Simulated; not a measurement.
# YKS2, PBE: a self-consistent calculation at fixed positions

Program: an electronic-structure code (development build), plane waves with its own PAW datasets. The cell matches entry 2105803 of the Crystallography Open Database, at 0.980 times its volume per atom.

## Input

Lengths are in Å, energies in eV and positions fractional. Keys for the starting density, mixing and convergence are left out.

```yaml
crystal:
  lattice:
    - [3.99471, 0.0, 0.0]
    - [-1.997355, 3.459523, 0.0]
    - [0.0, -2.306345, 7.245895]
  atoms:
    - { symbol: "Y", position: [0.5, 0.0, 0.5] }
    - { symbol: K, position: [0.0, 0.0, 0.0] }
    - { symbol: S, position: [0.23444, 0.46888, 0.70332] }
    - { symbol: S, position: [0.76556, 0.53112, 0.29668] }
kpoints:
  mp_grid: { grid: [5, 6, 3], shift: [0.5, 0.5, 0.0] }
magnetization:
  spin_polarized: false
scf:
  occupations: { method: fermi_dirac }
  lower_state_search: "off"
hamiltonian:
  pseudopotentials: { kind: paw }
  xc: pbe
basis:
  ecutwfc: 420
```

## Result

- Free energy: -7198.2172 eV per cell, -1799.5543 eV per atom (its zero depends on the PAW datasets)
- Energy extrapolated to zero smearing: -7198.2172 eV per cell
- Valence electrons: 32
- k-points at the start of the run: 45
- Spin: not polarised

Electrons near each atom are the smooth valence density's integral over a sphere (radii in Å: Y 1.40, K 1.40, S 1.32). The spheres may overlap, only waves up to 11 Å⁻¹ are summed, and the values aren't ionic charges.

| Atom | Electrons |
|---|---|
| Y 1 | 8.85 |
| K 2 | 7.87 |
| S 3 | 5.42 |
| S 4 | 5.42 |

Long-wave Fourier components of the smooth valence density, as its integral over the cell times exp(-iG·r), in electrons:

| h k l | d, Å | Re | Im |
|---|---|---|---|
| 0 0 1 | 7.246 | -4.54 | 0.00 |
| 0 0 2 | 3.623 | 6.24 | 0.00 |
| 0 1 -1 | 3.417 | 0.34 | 0.00 |
| 1 0 0 | 3.417 | 0.34 | 0.00 |
| 1 -1 0 | 3.417 | 0.34 | 0.00 |
| 0 1 0 | 3.297 | 5.09 | 0.00 |
| 1 0 -1 | 3.297 | 5.09 | 0.00 |
| 1 -1 1 | 3.297 | 5.09 | 0.00 |
| 0 1 -2 | 2.918 | 14.8 | 0.00 |
| 1 0 1 | 2.918 | 14.8 | 0.00 |
| 1 -1 -1 | 2.918 | 14.8 | 0.00 |
| 0 1 1 | 2.707 | 2.02 | 0.00 |
| 1 0 -2 | 2.707 | 2.02 | 0.00 |
| 1 -1 2 | 2.707 | 2.02 | 0.00 |

This state isn't known to be the ground state.
